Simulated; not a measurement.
# NiLi2Ir2, PBE: a self-consistent calculation at fixed positions

Program: an electronic-structure code (development build), plane waves with its own PAW datasets. The cell is a known structure type with other elements put in, at an estimated volume. It was generated, and needn't be a real material.

## Input

Lengths are in Å, energies in eV and positions fractional. Keys for the starting density, mixing and convergence are left out.

```yaml
crystal:
  lattice:
    - [0.0, 3.04544526, 0.0]
    - [4.10187236, 0.0, 0.0]
    - [2.05093567, 1.52272314, -4.94569828]
  atoms:
    - { symbol: Ni, position: [0.0, 0.5, 0.0] }
    - { symbol: Li, position: [0.293, 0.793, 0.414] }
    - { symbol: Li, position: [0.707, 0.207, 0.586] }
    - { symbol: Ir, position: [0.356, 0.356, 0.288] }
    - { symbol: Ir, position: [0.644, 0.644, 0.712] }
kpoints:
  mp_grid: { grid: [6, 5, 4], shift: [0.0, 0.5, 0.5] }
magnetization:
  spin_polarized: true
  magnetic_field: -267.97
scf:
  occupations: { method: fermi_dirac }
hamiltonian:
  pseudopotentials: { kind: paw }
  xc: pbe
basis:
  ecutwfc: 420
```

## Result

- Free energy: -30110.7232 eV per cell, -6022.1446 eV per atom (its zero depends on the PAW datasets)
- Energy extrapolated to zero smearing: -30110.6480 eV per cell
- Valence electrons: 58
- k-points at the start of the run: 60
- Spin: collinear
- Total spin moment of the cell: about -1.0 μB

Electrons near each atom are the smooth valence density's integral over a sphere (radii in Å: Ni 1.38, Li 1.40, Ir 1.40). The spheres may overlap, only waves up to 11 Å⁻¹ are summed, and the values aren't ionic charges. The spin moments are the program's own, from other spheres that don't overlap.

| Atom | Electrons | Spin moment, μB |
|---|---|---|
| Ni 1 | 19.73 | -0.45 |
| Li 2 | 5.08 | 0.00 |
| Li 3 | 5.08 | 0.00 |
| Ir 4 | 16.63 | -0.20 |
| Ir 5 | 16.63 | -0.20 |

Long-wave Fourier components of the smooth valence density, as its integral over the cell times exp(-iG·r), in electrons:

| h k l | d, Å | Re | Im |
|---|---|---|---|
| 0 0 1 | 4.946 | 5.31 | 0.00 |
| 0 1 0 | 3.789 | -28.6 | 0.00 |
| 0 1 1 | 3.789 | -28.6 | 0.00 |
| 1 0 0 | 2.911 | 0.40 | 0.00 |
| 1 0 1 | 2.911 | 0.40 | 0.00 |
| 0 1 -1 | 2.570 | 0.28 | 0.00 |
| 0 1 2 | 2.570 | 0.28 | 0.00 |
| 0 0 2 | 2.473 | -0.39 | 0.00 |
| 1 -1 0 | 2.445 | 0.33 | 0.00 |
| 1 1 1 | 2.445 | 0.33 | 0.00 |
| 1 0 2 | 2.237 | 26.4 | 0.00 |
| 1 0 -1 | 2.237 | 26.4 | 0.00 |
| 1 -1 1 | 2.192 | -11.7 | 0.00 |
| 1 1 0 | 2.192 | -11.7 | 0.00 |

This state isn't known to be the ground state.
